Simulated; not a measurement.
# Cr4Na4O8, PBE +U: a self-consistent calculation at fixed positions

Program: an electronic-structure code (development build), plane waves with its own PAW datasets. The cell is a known structure type with other elements put in, at an estimated volume. It was generated, and needn't be a real material.

## Input

Lengths are in Å, energies in eV and positions fractional. Keys for the starting density, mixing and convergence are left out.

```yaml
crystal:
  lattice:
    - [5.70094609, 0.0, 0.0]
    - [0.0, 7.17241661, 0.0]
    - [0.0, 0.0, 5.40444056]
  atoms:
    - { symbol: Cr, position: [0.062, 0.13, 0.0] }
    - { symbol: Cr, position: [0.938, 0.87, 0.5] }
    - { symbol: Cr, position: [0.438, 0.63, 0.5] }
    - { symbol: Cr, position: [0.562, 0.37, 0.0] }
    - { symbol: Na, position: [0.416, 0.151, 0.489] }
    - { symbol: Na, position: [0.584, 0.849, 0.989] }
    - { symbol: Na, position: [0.084, 0.651, 0.989] }
    - { symbol: Na, position: [0.916, 0.349, 0.489] }
    - { symbol: O, position: [0.043, 0.084, 0.339] }
    - { symbol: O, position: [0.957, 0.916, 0.839] }
    - { symbol: O, position: [0.457, 0.584, 0.839] }
    - { symbol: O, position: [0.543, 0.416, 0.339] }
    - { symbol: O, position: [0.38, 0.153, 0.927] }
    - { symbol: O, position: [0.62, 0.847, 0.427] }
    - { symbol: O, position: [0.12, 0.653, 0.427] }
    - { symbol: O, position: [0.88, 0.347, 0.927] }
kpoints:
  mp_grid: { grid: [3, 3, 4], shift: [0.5, 0.0, 0.5] }
magnetization:
  spin_polarized: true
scf:
  occupations: { method: fermi_dirac }
hamiltonian:
  pseudopotentials: { kind: paw }
  xc: pbe
  hubbard: { projectors: atomic, sites: [{ species: Cr, l: d, u_eff: 2.77 }] }
basis:
  ecutwfc: 420
```

## Result

- Free energy: -23993.4321 eV per cell, -1499.5895 eV per atom (its zero depends on the PAW datasets)
- Energy extrapolated to zero smearing: -23993.3398 eV per cell
- Valence electrons: 140
- k-points at the start of the run: 8
- Spin: collinear
- Total spin moment of the cell: about 12.0 μB

Electrons near each atom are the smooth valence density's integral over a sphere (radii in Å: Cr 1.40, Na 1.40, O 0.95). The spheres may overlap, only waves up to 11 Å⁻¹ are summed, and the values aren't ionic charges. The spin moments are the program's own, from other spheres that don't overlap.

| Atom | Electrons | Spin moment, μB |
|---|---|---|
| Cr 1 | 14.28 | 2.40 |
| Cr 2 | 14.28 | 2.40 |
| Cr 3 | 14.28 | 2.40 |
| Cr 4 | 14.28 | 2.40 |
| Na 5 | 8.43 | 0.00 |
| Na 6 | 8.43 | 0.00 |
| Na 7 | 8.43 | 0.00 |
| Na 8 | 8.43 | 0.00 |
| O 9 | 5.74 | -0.08 |
| O 10 | 5.74 | -0.08 |
| O 11 | 5.74 | -0.08 |
| O 12 | 5.74 | -0.08 |
| O 13 | 5.69 | -0.10 |
| O 14 | 5.69 | -0.10 |
| O 15 | 5.69 | -0.10 |
| O 16 | 5.69 | -0.10 |

Long-wave Fourier components of the smooth valence density, as its integral over the cell times exp(-iG·r), in electrons:

| h k l | d, Å | Re | Im |
|---|---|---|---|
| 1 1 0 | 4.463 | 22.2 | 0.00 |
| 1 -1 0 | 4.463 | 22.2 | 0.00 |
| 0 1 1 | 4.316 | -3.12 | -18.1 |
| 0 1 -1 | 4.316 | 3.12 | -18.1 |
| 0 2 0 | 3.586 | -8.67 | 0.00 |
| 1 1 1 | 3.441 | -1.04 | -6.67 |
| 1 1 -1 | 3.441 | 1.04 | -6.67 |
| 1 -1 1 | 3.441 | -1.04 | -6.67 |
| 1 -1 -1 | 3.441 | 1.04 | -6.67 |
| 1 2 0 | 3.036 | -43.1 | 0.00 |
| 1 -2 0 | 3.036 | 43.1 | 0.00 |
| 2 0 0 | 2.850 | 54.7 | 0.00 |
| 0 0 2 | 2.702 | 62.7 | 32.2 |
| 2 1 0 | 2.649 | 9.78 | 0.00 |

This state isn't known to be the ground state.
